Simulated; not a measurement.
# H4I6O2K2, PBE: a self-consistent calculation at fixed positions

Program: an electronic-structure code (development build), plane waves with its own PAW datasets. The cell is a known structure type with other elements put in, at an estimated volume, with no exact symmetry. It was generated, and needn't be a real material.

## Input

Lengths are in Å, energies in eV and positions fractional. Keys for the starting density, mixing and convergence are left out.

```yaml
crystal:
  lattice:
    - [4.63013711, 0.21544206, -0.07522236]
    - [0.46760563, 10.10632994, -0.00584215]
    - [0.1759067, 0.00969457, 8.7684352]
  atoms:
    - { symbol: H, position: [0.387718, 0.787852, 0.37274] }
    - { symbol: H, position: [0.884716, 0.208727, 0.872515] }
    - { symbol: H, position: [0.374293, 0.652174, 0.336499] }
    - { symbol: H, position: [0.876421, 0.351394, 0.838083] }
    - { symbol: I, position: [0.390297, 0.02897, 0.999614] }
    - { symbol: I, position: [0.888173, 0.968749, 0.502677] }
    - { symbol: O, position: [0.397888, 0.732456, 0.297016] }
    - { symbol: O, position: [0.895867, 0.265686, 0.787288] }
    - { symbol: I, position: [0.922981, 0.45605, 0.405309] }
    - { symbol: I, position: [0.424829, 0.547799, 0.906887] }
    - { symbol: K, position: [0.897013, 0.763264, 0.121234] }
    - { symbol: K, position: [0.398508, 0.236075, 0.624908] }
    - { symbol: I, position: [0.166626, 0.240279, 0.201791] }
    - { symbol: I, position: [0.662022, 0.758749, 0.701956] }
kpoints:
  mp_grid: { grid: [4, 2, 2], shift: [0.5, 0.0, 0.0] }
magnetization:
  spin_polarized: true
scf:
  occupations: { method: fermi_dirac }
hamiltonian:
  pseudopotentials: { kind: paw }
  xc: pbe
basis:
  ecutwfc: 420
```

## Result

- Free energy: -49358.0092 eV per cell, -3525.5721 eV per atom (its zero depends on the PAW datasets)
- Energy extrapolated to zero smearing: -49358.0088 eV per cell
- Valence electrons: 136
- k-points at the start of the run: 8
- Spin: collinear, with every site's spin moment under 0.01 μB

Electrons near each atom are the smooth valence density's integral over a sphere (radii in Å: H 0.66, I 1.40, O 0.95, K 1.40). The spheres may overlap, only waves up to 11 Å⁻¹ are summed, and the values aren't ionic charges.

| Atom | Electrons |
|---|---|
| H 1 | 1.35 |
| H 2 | 1.11 |
| H 3 | 1.25 |
| H 4 | 1.04 |
| I 5 | 15.07 |
| I 6 | 15.04 |
| O 7 | 6.16 |
| O 8 | 6.01 |
| I 9 | 15.07 |
| I 10 | 15.04 |
| K 11 | 7.81 |
| K 12 | 7.82 |
| I 13 | 14.99 |
| I 14 | 14.95 |

Long-wave Fourier components of the smooth valence density, as its integral over the cell times exp(-iG·r), in electrons:

| h k l | d, Å | Re | Im |
|---|---|---|---|
| 0 1 0 | 10.074 | 2.18 | 0.62 |
| 0 0 1 | 8.770 | -0.11 | 0.40 |
| 0 1 1 | 6.618 | -9.35 | -0.85 |
| 0 1 -1 | 6.611 | 9.62 | -1.80 |
| 0 2 0 | 5.037 | -4.64 | -0.56 |
| 1 0 0 | 4.616 | -0.61 | 0.18 |
| 0 0 2 | 4.385 | 5.02 | 3.82 |
| 0 2 1 | 4.370 | 3.87 | -20.1 |
| 0 2 -1 | 4.366 | -3.63 | -19.7 |
| 1 1 0 | 4.352 | -21.6 | -15.9 |
| 1 0 1 | 4.091 | -39.7 | -45.9 |
| 1 0 -1 | 4.078 | -7.23 | -2.05 |
| 1 -1 0 | 4.056 | 20.5 | 15.2 |
| 0 1 2 | 4.022 | 14.7 | -24.2 |

This state isn't known to be the ground state.
